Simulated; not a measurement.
# Fe2Se2, r2SCAN +U: a self-consistent calculation at fixed positions

Program: an electronic-structure code (development build), plane waves with its own PAW datasets. The cell is a known structure type with other elements put in, at an estimated volume. It was generated, and needn't be a real material.

## Input

Lengths are in Å, energies in eV and positions fractional. Keys for the starting density, mixing and convergence are left out.

```yaml
crystal:
  lattice:
    - [5.42076665, 2.71038332, 2.71038332]
    - [2.71038332, 5.42076665, 2.71038332]
    - [2.71038332, 2.71038332, 5.42076665]
  atoms:
    - { symbol: Fe, position: [0.0, 0.0, 0.0], spin: 4.0 }
    - { symbol: Fe, position: [0.5, 0.5, 0.5], spin: -4.0 }
    - { symbol: Se, position: [0.25, 0.25, 0.25] }
    - { symbol: Se, position: [0.75, 0.75, 0.75] }
kpoints:
  mp_grid: { grid: [6, 6, 6], shift: [0.0, 0.0, 0.0] }
magnetization:
  spin_polarized: true
scf:
  occupations: { method: fermi_dirac }
hamiltonian:
  pseudopotentials: { kind: paw }
  xc: r2scan
  hubbard:
    projectors: all-electron-ortho-atomic
    sites: [{ species: Fe, l: d, u_eff: 5.15 }]
basis:
  ecutwfc: 500
```

## Result

- Free energy: -19926.8657 eV per cell, -4981.7164 eV per atom (its zero depends on the PAW datasets)
- Energy extrapolated to zero smearing: -19926.8657 eV per cell
- Valence electrons: 64
- k-points at the start of the run: 112 (the crystal's symmetry wasn't imposed)
- Spin: collinear
- Total spin moment of the cell: about 0.0 μB

Electrons near each atom are the smooth valence density's integral over a sphere (radii in Å: Fe 1.40, Se 1.40). The spheres may overlap, only waves up to 11 Å⁻¹ are summed, and the values aren't ionic charges. The spin moments are the program's own, from other spheres that don't overlap.

| Atom | Electrons | Spin moment, μB |
|---|---|---|
| Fe 1 | 14.91 | 3.67 |
| Fe 2 | 14.91 | -3.67 |
| Se 3 | 15.22 | 0.00 |
| Se 4 | 15.22 | 0.00 |

Long-wave Fourier components of the smooth valence density, as the integral over the cell of the density times exp(-iG·r), in electrons:

| h k l | d, Å | Re | Im |
|---|---|---|---|
| 0 0 1 | 3.269 | 0.08 | 0.00 |
| 0 1 0 | 3.269 | -0.08 | 0.00 |
| 0 1 1 | 3.130 | 0.56 | 0.00 |
| 1 0 1 | 3.130 | 0.55 | 0.00 |
| 1 1 0 | 3.130 | 0.55 | 0.00 |
| 2 2 2 | 3.130 | 0.51 | 0.00 |
| 1 1 2 | 2.710 | 41.6 | 0.00 |
| 1 2 1 | 2.710 | 41.6 | 0.00 |
| 2 1 1 | 2.710 | 41.4 | 0.00 |
| 2 3 2 | 2.087 | -0.22 | 0.00 |
| 2 2 3 | 2.087 | 0.22 | 0.00 |
| 0 1 -1 | 1.917 | 31.1 | 0.00 |
| 1 0 -1 | 1.917 | 31.1 | 0.00 |
| 1 -1 0 | 1.917 | 31.1 | 0.00 |

This state isn't known to be the ground state.
